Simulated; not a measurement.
# Rb3Pt3La3, LDA with spin-orbit coupling: a self-consistent calculation at fixed positions

Program: an electronic-structure code (development build), plane waves with its own PAW datasets. The cell is a known structure type with other elements put in, at an estimated volume. It was generated, and needn't be a real material.

## Input

Lengths are in Å, energies in eV and positions fractional. Keys for the starting density, mixing and convergence are left out.

```yaml
crystal:
  lattice:
    - [4.164409, 7.212967, 0.0]
    - [-4.164409, 7.212967, 0.0]
    - [0.0, 0.0, 4.405947]
  atoms:
    - { symbol: Rb, position: [0.75076, 0.24924, 0.5] }
    - { symbol: Rb, position: [0.24924, 0.0, 0.5] }
    - { symbol: Rb, position: [0.0, 0.75076, 0.5] }
    - { symbol: Pt, position: [0.0, 0.0, 0.0] }
    - { symbol: La, position: [0.40929, 0.59071, 0.0] }
    - { symbol: La, position: [0.59071, 0.0, 0.0] }
    - { symbol: La, position: [0.0, 0.40929, 0.0] }
    - { symbol: Pt, position: [0.6667, 0.6666, 0.5] }
    - { symbol: Pt, position: [0.3333, 0.3334, 0.5] }
kpoints:
  mp_grid: { grid: [3, 3, 4], shift: [0.0, 0.0, 0.5] }
magnetization:
  noncollinear: true
  spin_orbit: true
scf:
  occupations: { method: gaussian, width: 0.0469 }
hamiltonian:
  pseudopotentials: { kind: paw_fr }
  xc: lda
basis:
  ecutwfc: 420
```

## Result

- Free energy: -64592.3238 eV per cell, -7176.9249 eV per atom (its zero depends on the PAW datasets)
- Energy extrapolated to zero smearing: -64592.3163 eV per cell
- Valence electrons: 114
- k-points at the start of the run: 8
- Spin: spinor wavefunctions, with every site's spin moment under 0.01 μB

Electrons near each atom are the smooth valence density's integral over a sphere (radii in Å: Rb 1.40, Pt 1.40, La 1.40). The spheres may overlap, only waves up to 11 Å⁻¹ are summed, and the values aren't ionic charges.

| Atom | Electrons |
|---|---|
| Rb 1 | 7.60 |
| Rb 2 | 7.60 |
| Rb 3 | 7.60 |
| Pt 4 | 16.95 |
| La 5 | 8.11 |
| La 6 | 8.11 |
| La 7 | 8.11 |
| Pt 8 | 16.84 |
| Pt 9 | 16.84 |

Long-wave Fourier components of the smooth valence density, as its integral over the cell times exp(-iG·r), in electrons:

| h k l | d, Å | Re | Im |
|---|---|---|---|
| 0 1 0 | 7.213 | 1.60 | 0.00 |
| 1 0 0 | 7.213 | 1.62 | 0.00 |
| 1 1 0 | 7.213 | 1.62 | 0.00 |
| 0 0 1 | 4.406 | -12.8 | 0.00 |
| 1 2 0 | 4.164 | 28.2 | 0.73 |
| 1 -1 0 | 4.164 | 28.2 | 0.73 |
| 2 1 0 | 4.164 | 28.2 | -0.73 |
| 0 1 1 | 3.760 | 17.0 | 0.00 |
| 0 1 -1 | 3.760 | 17.0 | 0.00 |
| 1 0 1 | 3.760 | 16.9 | 0.00 |
| 1 0 -1 | 3.760 | 16.9 | 0.00 |
| 1 1 1 | 3.760 | 16.9 | 0.00 |
| 1 1 -1 | 3.760 | 16.9 | 0.00 |
| 0 2 0 | 3.607 | 4.52 | 0.00 |

This state isn't known to be the ground state.
